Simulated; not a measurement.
# Ti2Pb4, a composed functional: a self-consistent calculation at fixed positions

Program: an electronic-structure code (development build), plane waves with its own PAW datasets. The cell is a known structure type with other elements put in, at an estimated volume. It was generated, and needn't be a real material.

## Input

Lengths are in Å, energies in eV and positions fractional. Keys for the starting density, mixing and convergence are left out.

```yaml
crystal:
  lattice:
    - [0.0, 5.821516, 0.0]
    - [7.179528, -2.910758, 0.0]
    - [3.108597, 0.0, -6.636139]
  atoms:
    - { symbol: Ti, position: [0.818, 0.636, 0.631] }
    - { symbol: Ti, position: [0.182, 0.364, 0.369] }
    - { symbol: Pb, position: [0.145, 0.29, 0.895] }
    - { symbol: Pb, position: [0.855, 0.71, 0.105] }
    - { symbol: Pb, position: [0.524, 0.048, 0.743] }
    - { symbol: Pb, position: [0.476, 0.952, 0.257] }
kpoints:
  mp_grid: { grid: [2, 2, 2], shift: [0, 0, 0] }
magnetization:
  spin_polarized: false
scf:
  occupations: { method: fermi_dirac }
hamiltonian:
  pseudopotentials: { kind: paw }
  xc: { preset: r2scan0, exx: 0.078 }
basis:
  ecutwfc: 500
```

## Result

The hybrid ran on the mesh above. Its free energy and density were then corrected to a 4×3×3 mesh, by adding the change that an r2SCAN run showed between the two meshes.

- Free energy: -52679.0098 eV per cell, -8779.8350 eV per atom (its zero depends on the PAW datasets)
- Valence electrons: 80
- k-points at the start of the run: 6
- Spin: not polarised

Electrons near each atom are the smooth valence density's integral over a sphere (radii in Å: Ti 1.40, Pb 1.40). The spheres may overlap, only waves up to 11 Å⁻¹ are summed, and the values aren't ionic charges.

| Atom | Electrons |
|---|---|
| Ti 1 | 10.21 |
| Ti 2 | 10.21 |
| Pb 3 | 11.86 |
| Pb 4 | 11.86 |
| Pb 5 | 11.83 |
| Pb 6 | 11.83 |

Long-wave Fourier components of the smooth valence density, as its integral over the cell times exp(-iG·r), in electrons:

| h k l | d, Å | Re | Im |
|---|---|---|---|
| 0 0 1 | 6.636 | 3.73 | 0.00 |
| 0 1 0 | 6.502 | 3.18 | 0.00 |
| 0 1 1 | 6.120 | 13.3 | 0.00 |
| 1 0 0 | 5.313 | -0.26 | 0.00 |
| 1 -1 0 | 5.313 | -0.26 | 0.00 |
| 1 0 1 | 4.550 | 0.48 | 0.00 |
| 1 -1 -1 | 4.550 | 0.48 | 0.00 |
| 0 1 -1 | 3.892 | -4.29 | 0.00 |
| 1 0 -1 | 3.836 | 10.0 | 0.00 |
| 1 -1 1 | 3.836 | 10.1 | 0.00 |
| 0 1 2 | 3.648 | 11.2 | 0.00 |
| 1 1 1 | 3.629 | -1.57 | 0.00 |
| 1 -2 -1 | 3.629 | -1.57 | 0.00 |
| 0 2 1 | 3.580 | 5.08 | 0.00 |

This state isn't known to be the ground state.
